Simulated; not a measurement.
# Li2B2H8, PBE: a self-consistent calculation at fixed positions

Program: an electronic-structure code (development build), plane waves with its own PAW datasets. The cell is strained, with displaced atoms. It was generated, and needn't be a real material.

## Input

Lengths are in Å, energies in eV and positions fractional. Keys for the starting density, mixing and convergence are left out.

```yaml
crystal:
  lattice:
    - [2.137149, 3.727703, 0.038593]
    - [-2.045681, 3.674894, 0.019517]
    - [0.031053, 0.054614, 7.293536]
  atoms:
    - { symbol: Li, position: [0.348665, 0.313002, 0.000178] }
    - { symbol: Li, position: [0.657761, 0.688402, 0.508742] }
    - { symbol: B, position: [0.346463, 0.341627, 0.570294] }
    - { symbol: B, position: [0.671477, 0.624004, 0.062215] }
    - { symbol: H, position: [0.294753, 0.381764, 0.400812] }
    - { symbol: H, position: [0.65834, 0.649357, 0.907561] }
    - { symbol: H, position: [0.202362, 0.213868, 0.62687] }
    - { symbol: H, position: [0.8222, 0.391882, 0.126316] }
    - { symbol: H, position: [0.617751, 0.201991, 0.628661] }
    - { symbol: H, position: [0.825498, 0.804267, 0.130514] }
    - { symbol: H, position: [0.210837, 0.568363, 0.638074] }
    - { symbol: H, position: [0.406653, 0.824561, 0.112971] }
kpoints:
  mp_grid: { grid: [5, 5, 3], shift: [0.0, 0.0, 0.0] }
magnetization:
  spin_polarized: false
scf:
  occupations: { method: fermi_dirac }
  lower_state_search: "off"
hamiltonian:
  pseudopotentials: { kind: paw }
  xc: pbe
basis:
  ecutwfc: 420
```

## Result

- Free energy: -848.0527 eV per cell, -70.6711 eV per atom (its zero depends on the PAW datasets)
- Energy extrapolated to zero smearing: -848.0527 eV per cell
- Valence electrons: 20
- k-points at the start of the run: 38
- Spin: not polarised

Electrons near each atom are the smooth valence density's integral over a sphere (radii in Å: Li 1.40, B 1.15, H 0.66). The spheres may overlap, only waves up to 11 Å⁻¹ are summed, and the values aren't ionic charges.

| Atom | Electrons |
|---|---|
| Li 1 | 2.40 |
| Li 2 | 2.39 |
| B 3 | 4.23 |
| B 4 | 4.09 |
| H 5 | 0.74 |
| H 6 | 0.83 |
| H 7 | 0.88 |
| H 8 | 0.99 |
| H 9 | 0.87 |
| H 10 | 0.69 |
| H 11 | 1.00 |
| H 12 | 0.89 |

Long-wave Fourier components of the smooth valence density, as its integral over the cell times exp(-iG·r), in electrons:

| h k l | d, Å | Re | Im |
|---|---|---|---|
| 0 0 1 | 7.293 | 0.18 | 0.32 |
| 1 1 0 | 3.700 | -4.50 | 0.11 |
| 1 0 0 | 3.680 | -5.01 | 0.02 |
| 0 0 2 | 3.646 | 7.03 | -6.49 |
| 0 1 0 | 3.603 | -5.20 | -0.37 |
| 1 1 1 | 3.320 | -1.60 | -2.52 |
| 1 0 1 | 3.306 | 1.77 | 1.63 |
| 1 1 -1 | 3.280 | 2.09 | -2.34 |
| 1 0 -1 | 3.266 | -1.71 | 2.45 |
| 0 1 1 | 3.230 | 1.64 | 1.23 |
| 0 1 -1 | 3.230 | -1.77 | 1.48 |
| 1 1 2 | 2.617 | -2.53 | 0.30 |
| 1 0 2 | 2.610 | -2.88 | 0.89 |
| 1 1 -2 | 2.578 | -2.54 | -0.94 |

This state isn't known to be the ground state.
